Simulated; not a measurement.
# Mo4Ni15, r2SCAN: a self-consistent calculation at fixed positions

Program: an electronic-structure code (development build), plane waves with its own PAW datasets. The cell is a crystal's, with a point defect. It was generated, and needn't be a real material.

## Input

Lengths are in Å, energies in eV and positions fractional. Keys for the starting density, mixing and convergence are left out.

```yaml
crystal:
  lattice:
    - [-2.830922, 2.828027, 5.316445]
    - [5.685768, -5.657315, 3.55777]
    - [2.841678, 2.833432, -1.769286]
  atoms:
    - { symbol: Mo, position: [0.008822, 0.001879, 0.982363], spin: 2.0 }
    - { symbol: Mo, position: [0.017914, 0.504682, 0.013678], spin: 2.0 }
    - { symbol: Mo, position: [0.515339, 0.754322, 0.03047], spin: 2.0 }
    - { symbol: Mo, position: [0.502428, 0.245723, 0.009443], spin: 2.0 }
    - { symbol: Ni, position: [0.209051, 0.510968, 0.596591], spin: 2.0 }
    - { symbol: Ni, position: [0.197739, 0.005387, 0.614925], spin: 2.0 }
    - { symbol: Ni, position: [0.710465, 0.741496, 0.621425], spin: 2.0 }
    - { symbol: Ni, position: [0.678628, 0.247673, 0.596784], spin: 2.0 }
    - { symbol: Ni, position: [0.095475, 0.252771, 0.811815], spin: 2.0 }
    - { symbol: Ni, position: [0.102267, 0.765226, 0.797024], spin: 2.0 }
    - { symbol: Ni, position: [0.587686, 0.995237, 0.757429], spin: 2.0 }
    - { symbol: Ni, position: [0.599769, 0.499823, 0.82219], spin: 2.0 }
    - { symbol: Ni, position: [0.279877, 0.749761, 0.408198], spin: 2.0 }
    - { symbol: Ni, position: [0.301266, 0.244141, 0.371212], spin: 2.0 }
    - { symbol: Ni, position: [0.814701, 0.996461, 0.390096], spin: 2.0 }
    - { symbol: Ni, position: [0.782797, 0.503549, 0.391821], spin: 2.0 }
    - { symbol: Ni, position: [0.409476, 0.998051, 0.194362], spin: 2.0 }
    - { symbol: Ni, position: [0.905653, 0.249254, 0.212599], spin: 2.0 }
    - { symbol: Ni, position: [0.899738, 0.745854, 0.192255], spin: 2.0 }
kpoints:
  mp_grid: { grid: [3, 2, 5], shift: [0.5, 0.0, 0.5] }
magnetization:
  spin_polarized: true
scf:
  occupations: { method: fermi_dirac, width: 0.0679 }
hamiltonian:
  pseudopotentials: { kind: paw }
  xc: r2scan
basis:
  ecutwfc: 500
```

## Result

- Free energy: -107547.6525 eV per cell, -5660.4028 eV per atom (its zero depends on the PAW datasets)
- Energy extrapolated to zero smearing: -107547.5085 eV per cell
- Valence electrons: 326
- k-points at the start of the run: 16
- Spin: collinear, with every site's spin moment under 0.01 μB

Electrons near each atom are the smooth valence density's integral over a sphere (radii in Å: Mo 1.40, Ni 1.38). The spheres may overlap, only waves up to 11 Å⁻¹ are summed, and the values aren't ionic charges.

| Atom | Electrons |
|---|---|
| Mo 1 | 13.00 |
| Mo 2 | 12.77 |
| Mo 3 | 12.82 |
| Mo 4 | 12.92 |
| Ni 5 | 17.91 |
| Ni 6 | 18.21 |
| Ni 7 | 18.02 |
| Ni 8 | 18.10 |
| Ni 9 | 18.04 |
| Ni 10 | 18.16 |
| Ni 11 | 18.02 |
| Ni 12 | 17.96 |
| Ni 13 | 18.07 |
| Ni 14 | 18.06 |
| Ni 15 | 18.13 |
| Ni 16 | 17.91 |
| Ni 17 | 18.20 |
| Ni 18 | 17.99 |
| Ni 19 | 18.18 |

Long-wave Fourier components of the smooth valence density, as the integral over the cell of the density times exp(-iG·r), in electrons:

| h k l | d, Å | Re | Im |
|---|---|---|---|
| 0 1 0 | 8.270 | 18.9 | 2.21 |
| 1 0 0 | 6.012 | 12.5 | 7.32 |
| 1 -1 0 | 5.742 | -8.53 | -16.6 |
| 1 1 0 | 4.294 | -11.1 | -7.30 |
| 0 2 0 | 4.135 | -15.2 | -3.41 |
| 1 0 -1 | 4.127 | -4.19 | 12.8 |
| 0 1 -1 | 4.035 | 5.50 | 7.85 |
| 0 0 1 | 4.015 | -23.7 | 11.4 |
| 1 -2 0 | 4.008 | -12.9 | 6.64 |
| 1 1 -1 | 3.778 | -1.16 | -22.7 |
| 1 -1 -1 | 3.612 | 8.16 | -13.2 |
| 0 2 -1 | 3.333 | -4.48 | -11.4 |
| 0 1 1 | 3.299 | -3.04 | -9.61 |
| 2 -1 0 | 3.141 | 12.6 | 24.5 |

This state isn't known to be the ground state.
